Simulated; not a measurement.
# Pt3Zn, r2SCAN: a self-consistent calculation at fixed positions

Program: an electronic-structure code (development build), plane waves with its own PAW datasets. The cell is strained, with displaced atoms. It was generated, and needn't be a real material.

## Input

Lengths are in Å, energies in eV and positions fractional. Keys for the starting density, mixing and convergence are left out.

```yaml
crystal:
  lattice:
    - [3.981596, -0.031112, -0.001867]
    - [-0.031112, 3.923664, -0.068951]
    - [-0.001867, -0.068951, 3.902195]
  atoms:
    - { symbol: Pt, position: [0.010252, 0.52311, 0.560127] }
    - { symbol: Pt, position: [0.460786, 0.025255, 0.483482] }
    - { symbol: Pt, position: [0.496624, 0.508919, 0.996545] }
    - { symbol: Zn, position: [0.973872, 0.98166, 0.970222] }
kpoints:
  mp_grid: { grid: [5, 5, 5], shift: [0.0, 0.0, 0.0] }
magnetization:
  spin_polarized: false
scf:
  occupations: { method: tetrahedron }
  lower_state_search: "off"
hamiltonian:
  pseudopotentials: { kind: paw }
  xc: r2scan
basis:
  ecutwfc: 500
```

## Result

- Free energy: -40936.8320 eV per cell, -10234.2080 eV per atom (its zero depends on the PAW datasets)
- Valence electrons: 66
- k-points at the start of the run: 63
- Spin: not polarised

Electrons near each atom are the smooth valence density's integral over a sphere (radii in Å: Pt 1.40, Zn 1.40). The spheres may overlap, only waves up to 11 Å⁻¹ are summed, and the values aren't ionic charges.

| Atom | Electrons |
|---|---|
| Pt 1 | 17.16 |
| Pt 2 | 17.06 |
| Pt 3 | 17.10 |
| Zn 4 | 11.50 |

Long-wave Fourier components of the smooth valence density, as its integral over the cell times exp(-iG·r), in electrons:

| h k l | d, Å | Re | Im |
|---|---|---|---|
| 1 0 0 | 3.981 | -3.51 | -2.83 |
| 0 1 0 | 3.921 | -3.76 | 1.69 |
| 0 0 1 | 3.900 | -2.84 | 5.59 |
| 1 -1 0 | 2.816 | -1.27 | -3.69 |
| 0 1 -1 | 2.816 | -2.01 | 5.23 |
| 1 0 -1 | 2.788 | -1.65 | -1.88 |
| 1 0 1 | 2.784 | -2.16 | 10.2 |
| 1 1 0 | 2.772 | -2.07 | 3.11 |
| 0 1 1 | 2.718 | -3.57 | -1.66 |
| 1 -1 1 | 2.310 | 29.6 | 4.02 |
| 1 1 -1 | 2.288 | 30.6 | 1.40 |
| 1 -1 -1 | 2.257 | 29.0 | 5.18 |
| 1 1 1 | 2.232 | 27.6 | 0.26 |
| 2 0 0 | 1.991 | 24.2 | 4.49 |

This state isn't known to be the ground state.
